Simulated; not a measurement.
# Er4Al2Sr4, r2SCAN +U: a self-consistent calculation at fixed positions

Program: an electronic-structure code (development build), plane waves with its own PAW datasets. The cell is a known structure type with other elements put in, at an estimated volume. It was generated, and needn't be a real material.

## Input

Lengths are in Å, energies in eV and positions fractional. Keys for the starting density, mixing and convergence are left out.

```yaml
crystal:
  lattice:
    - [0.0, 6.378513, 0.0]
    - [5.53968, -3.189256, 0.0]
    - [1.859247, 0.0, -8.358917]
  atoms:
    - { symbol: Er, position: [0.25821, 0.2537, 0.99652] }
    - { symbol: Er, position: [0.00451, 0.7463, 0.50348] }
    - { symbol: Er, position: [0.74179, 0.7463, 0.00348] }
    - { symbol: Er, position: [0.99549, 0.2537, 0.49652] }
    - { symbol: Al, position: [0.11899, 0.0, 0.75] }
    - { symbol: Al, position: [0.88101, 0.0, 0.25] }
    - { symbol: Sr, position: [0.48, 0.6998, 0.64933] }
    - { symbol: Sr, position: [0.7802, 0.3002, 0.85067] }
    - { symbol: Sr, position: [0.52, 0.3002, 0.35067] }
    - { symbol: Sr, position: [0.2198, 0.6998, 0.14933] }
kpoints:
  mp_grid: { grid: [4, 4, 2], shift: [0.0, 0.5, 0.0] }
magnetization:
  spin_polarized: false
scf:
  occupations: { method: gaussian, width: 0.1655 }
hamiltonian:
  pseudopotentials: { kind: paw }
  xc: r2scan
  hubbard:
    projectors: all-electron-ortho-atomic
    sites: [{ species: Er, l: f, u_eff: 5.96 }]
basis:
  ecutwfc: 500
```

## Result

- Free energy: -63680.1722 eV per cell, -6368.0172 eV per atom (its zero depends on the PAW datasets)
- Energy extrapolated to zero smearing: -63680.1062 eV per cell
- Valence electrons: 134
- k-points at the start of the run: 12
- Spin: not polarised

Electrons near each atom are the smooth valence density's integral over a sphere (radii in Å: Er 1.40, Al 1.40, Sr 1.40). The spheres may overlap, only waves up to 11 Å⁻¹ are summed, and the values aren't ionic charges.

| Atom | Electrons |
|---|---|
| Er 1 | 20.27 |
| Er 2 | 20.27 |
| Er 3 | 20.27 |
| Er 4 | 20.27 |
| Al 5 | 2.13 |
| Al 6 | 2.13 |
| Sr 7 | 8.10 |
| Sr 8 | 8.10 |
| Sr 9 | 8.10 |
| Sr 10 | 8.10 |

Eigenvalues of the Hubbard occupation matrices (for one spin):

- Er 1 4f: 0.00 0.98 0.99 0.99 1.00 1.00 1.00
- Er 2 4f: 0.00 0.98 0.99 0.99 1.00 1.00 1.00
- Er 3 4f: 0.00 0.98 0.99 0.99 1.00 1.00 1.00
- Er 4 4f: 0.00 0.98 0.99 0.99 1.00 1.00 1.00

Long-wave Fourier components of the smooth valence density, as its integral over the cell times exp(-iG·r), in electrons:

| h k l | d, Å | Re | Im |
|---|---|---|---|
| 1 -1 0 | 5.494 | 26.9 | 0.00 |
| 1 0 0 | 5.494 | 26.9 | 0.00 |
| 0 1 0 | 5.407 | -7.07 | 0.00 |
| 1 0 1 | 4.843 | -35.2 | 0.00 |
| 1 -1 -1 | 4.843 | 35.2 | 0.00 |
| 1 -1 1 | 4.375 | 21.8 | 0.00 |
| 1 0 -1 | 4.375 | -21.8 | 0.00 |
| 0 0 2 | 4.179 | 58.8 | 0.00 |
| 0 1 2 | 3.721 | 22.0 | 0.00 |
| 1 0 2 | 3.519 | 21.5 | 0.00 |
| 1 -1 -2 | 3.519 | 21.5 | 0.00 |
| 2 -1 0 | 3.189 | -5.77 | 0.00 |
| 1 0 -2 | 3.163 | 38.8 | 0.00 |
| 1 -1 2 | 3.163 | 38.8 | 0.00 |

This state isn't known to be the ground state.
